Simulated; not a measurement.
# TaCd2Au3La3, PBE: a self-consistent calculation at fixed positions

Program: an electronic-structure code (development build), plane waves with its own PAW datasets. The cell is a crystal's, with a point defect. It was generated, and needn't be a real material.

## Input

Lengths are in Å, energies in eV and positions fractional. Keys for the starting density, mixing and convergence are left out.

```yaml
crystal:
  lattice:
    - [3.797197, 6.77312, 0.087826]
    - [-3.840475, 6.798106, -0.029286]
    - [0.061952, 0.017879, 4.125598]
  atoms:
    - { symbol: Ta, position: [0.7406, 0.241791, 0.526474] }
    - { symbol: Cd, position: [0.27201, 0.994427, 0.504595] }
    - { symbol: Cd, position: [0.004525, 0.72201, 0.493395] }
    - { symbol: Au, position: [0.000887, 0.009814, 0.979706] }
    - { symbol: La, position: [0.399882, 0.581923, 0.005155] }
    - { symbol: La, position: [0.595909, 0.996335, 0.037716] }
    - { symbol: La, position: [0.996518, 0.420882, 0.007504] }
    - { symbol: Au, position: [0.668668, 0.655518, 0.522949] }
    - { symbol: Au, position: [0.339929, 0.329377, 0.533822] }
kpoints:
  mp_grid: { grid: [3, 3, 5], shift: [0.0, 0.0, 0.0] }
magnetization:
  spin_polarized: false
scf:
  occupations: { method: gaussian, width: 0.0165 }
  lower_state_search: "off"
hamiltonian:
  pseudopotentials: { kind: paw }
  xc: pbe
basis:
  ecutwfc: 420
```

## Result

- Free energy: -84642.3523 eV per cell, -9404.7058 eV per atom (its zero depends on the PAW datasets)
- Energy extrapolated to zero smearing: -84642.3513 eV per cell
- Valence electrons: 143
- k-points at the start of the run: 23
- Spin: not polarised

Electrons near each atom are the smooth valence density's integral over a sphere (radii in Å: Ta 1.40, Cd 1.40, Au 1.40, La 1.40). The spheres may overlap, only waves up to 11 Å⁻¹ are summed, and the values aren't ionic charges.

| Atom | Electrons |
|---|---|
| Ta 1 | 10.99 |
| Cd 2 | 18.85 |
| Cd 3 | 18.88 |
| Au 4 | 17.94 |
| La 5 | 8.28 |
| La 6 | 8.27 |
| La 7 | 8.27 |
| Au 8 | 17.97 |
| Au 9 | 18.03 |

Long-wave Fourier components of the smooth valence density, as its integral over the cell times exp(-iG·r), in electrons:

| h k l | d, Å | Re | Im |
|---|---|---|---|
| 1 1 0 | 6.785 | 1.40 | 1.12 |
| 0 1 0 | 6.673 | 8.41 | 5.91 |
| 1 0 0 | 6.635 | 9.12 | -7.08 |
| 0 0 1 | 4.124 | -36.5 | 6.36 |
| 1 2 0 | 3.903 | 20.5 | -18.5 |
| 2 1 0 | 3.880 | 16.8 | 14.0 |
| 1 -1 0 | 3.817 | 20.4 | -20.7 |
| 1 0 1 | 3.552 | 11.6 | 6.31 |
| 0 1 -1 | 3.544 | 7.30 | -6.73 |
| 1 1 1 | 3.538 | 19.0 | 1.37 |
| 1 1 -1 | 3.510 | 17.3 | -2.31 |
| 0 1 1 | 3.474 | 12.9 | -8.67 |
| 1 0 -1 | 3.455 | 10.6 | 7.56 |
| 2 2 0 | 3.393 | -13.5 | -1.07 |

This state isn't known to be the ground state.
